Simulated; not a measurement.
# MnKCs2F6, a composed functional: a self-consistent calculation at fixed positions

Program: an electronic-structure code (development build), plane waves with its own PAW datasets. The cell matches entry 1522258 of the Crystallography Open Database, at 0.976 times its volume per atom.

## Input

Lengths are in Å, energies in eV and positions fractional. Keys for the starting density, mixing and convergence are left out.

```yaml
crystal:
  lattice:
    - [0.0, 4.49730744, 4.49730744]
    - [4.49730744, 0.0, 4.49730744]
    - [4.49730744, 4.49730744, 0.0]
  atoms:
    - { symbol: Mn, position: [0.0, 0.0, 0.0] }
    - { symbol: K, position: [0.5, 0.5, 0.5] }
    - { symbol: Cs, position: [0.25, 0.25, 0.25] }
    - { symbol: Cs, position: [0.75, 0.75, 0.75] }
    - { symbol: F, position: [0.213, 0.213, 0.787] }
    - { symbol: F, position: [0.787, 0.787, 0.213] }
    - { symbol: F, position: [0.787, 0.213, 0.213] }
    - { symbol: F, position: [0.213, 0.787, 0.787] }
    - { symbol: F, position: [0.213, 0.787, 0.213] }
    - { symbol: F, position: [0.787, 0.213, 0.787] }
kpoints:
  mp_grid: { grid: [4, 4, 4], shift: [0.0, 0.0, 0.0] }
magnetization:
  spin_polarized: false
scf:
  occupations: { method: fermi_dirac, width: 0.1384 }
  lower_state_search: "off"
hamiltonian:
  pseudopotentials: { kind: paw }
  xc:
    exchange: { pbe: { weight: 1.0, kappa: 0.548, mu: 0.1389 } }
    correlation: lyp
basis:
  ecutwfc: 420
```

## Result

- Free energy: -21365.7685 eV per cell, -2136.5769 eV per atom (its zero depends on the PAW datasets)
- Energy extrapolated to zero smearing: -21365.5054 eV per cell
- Valence electrons: 84
- k-points at the start of the run: 8
- Spin: not polarised

Electrons near each atom are the smooth valence density's integral over a sphere (radii in Å: Mn 1.40, K 1.40, Cs 1.40, F 0.96). The spheres may overlap, only waves up to 11 Å⁻¹ are summed, and the values aren't ionic charges.

| Atom | Electrons |
|---|---|
| Mn 1 | 15.42 |
| K 2 | 7.89 |
| Cs 3 | 6.67 |
| Cs 4 | 6.67 |
| F 5 | 6.68 |
| F 6 | 6.68 |
| F 7 | 6.68 |
| F 8 | 6.68 |
| F 9 | 6.68 |
| F 10 | 6.68 |

Long-wave Fourier components of the smooth valence density, as its integral over the cell times exp(-iG·r), in electrons:

| h k l | d, Å | Re | Im |
|---|---|---|---|
| 0 0 1 | 5.193 | 14.8 | 0.00 |
| 0 1 0 | 5.193 | 14.8 | 0.00 |
| 1 0 0 | 5.193 | 14.8 | 0.00 |
| 1 1 1 | 5.193 | 14.8 | 0.00 |
| 0 1 1 | 4.497 | 22.4 | 0.00 |
| 1 0 1 | 4.497 | 22.4 | 0.00 |
| 1 1 0 | 4.497 | 22.4 | 0.00 |
| 0 1 -1 | 3.180 | 13.6 | 0.00 |
| 1 0 -1 | 3.180 | 13.6 | 0.00 |
| 1 1 2 | 3.180 | 13.6 | 0.00 |
| 1 -1 0 | 3.180 | 13.6 | 0.00 |
| 1 2 1 | 3.180 | 13.6 | 0.00 |
| 2 1 1 | 3.180 | 13.6 | 0.00 |
| 0 1 2 | 2.712 | 3.13 | 0.00 |

This state isn't known to be the ground state.
